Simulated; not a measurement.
# Ir3HfB2, PBE: a self-consistent calculation at fixed positions

Program: an electronic-structure code (development build), plane waves with its own PAW datasets. The cell is a known structure type with other elements put in, then strained and with its atoms displaced. It was generated, and needn't be a real material.

## Input

Lengths are in Å, energies in eV and positions fractional. Keys for the starting density, mixing and convergence are left out.

```yaml
crystal:
  lattice:
    - [2.643804, 4.572169, 0.077253]
    - [-2.691679, 4.599809, 0.015695]
    - [0.036472, 0.031794, 3.194614]
  atoms:
    - { symbol: Ir, position: [0.477144, 0.511065, 0.473256] }
    - { symbol: Ir, position: [0.515958, 0.988669, 0.484888] }
    - { symbol: Ir, position: [0.994921, 0.501243, 0.471204] }
    - { symbol: Hf, position: [0.999646, 0.991127, 0.991873] }
    - { symbol: B, position: [0.333792, 0.340772, 0.021658] }
    - { symbol: B, position: [0.673651, 0.68651, 0.025178] }
kpoints:
  mp_grid: { grid: [4, 4, 6], shift: [0.5, 0.0, 0.5] }
magnetization:
  spin_polarized: false
scf:
  occupations: { method: fermi_dirac }
  lower_state_search: "off"
hamiltonian:
  pseudopotentials: { kind: paw }
  xc: pbe
basis:
  ecutwfc: 420
```

## Result

- Free energy: -51841.8450 eV per cell, -8640.3075 eV per atom (its zero depends on the PAW datasets)
- Energy extrapolated to zero smearing: -51841.7945 eV per cell
- Valence electrons: 83
- k-points at the start of the run: 48
- Spin: not polarised

Electrons near each atom are the smooth valence density's integral over a sphere (radii in Å: Ir 1.40, Hf 1.40, B 1.15). The spheres may overlap, only waves up to 11 Å⁻¹ are summed, and the values aren't ionic charges.

| Atom | Electrons |
|---|---|
| Ir 1 | 16.43 |
| Ir 2 | 16.48 |
| Ir 3 | 16.50 |
| Hf 4 | 23.79 |
| B 5 | 3.25 |
| B 6 | 3.33 |

Long-wave Fourier components of the smooth valence density, as its integral over the cell times exp(-iG·r), in electrons:

| h k l | d, Å | Re | Im |
|---|---|---|---|
| 0 1 0 | 4.633 | 6.04 | 3.39 |
| 1 0 0 | 4.590 | 6.21 | -0.05 |
| 1 1 0 | 4.585 | 5.68 | 2.57 |
| 0 0 1 | 3.193 | -10.3 | -4.29 |
| 1 -1 0 | 2.667 | 9.15 | 2.32 |
| 1 2 0 | 2.664 | 9.10 | 1.07 |
| 1 0 1 | 2.659 | 23.2 | 1.83 |
| 1 1 1 | 2.646 | 23.2 | 2.33 |
| 0 1 -1 | 2.641 | 22.9 | -3.49 |
| 2 1 0 | 2.640 | 9.30 | -2.87 |
| 0 1 1 | 2.617 | 23.1 | 2.85 |
| 1 1 -1 | 2.596 | 22.7 | -1.56 |
| 1 0 -1 | 2.585 | 22.7 | -1.50 |
| 0 2 0 | 2.316 | 34.8 | 1.72 |

This state isn't known to be the ground state.
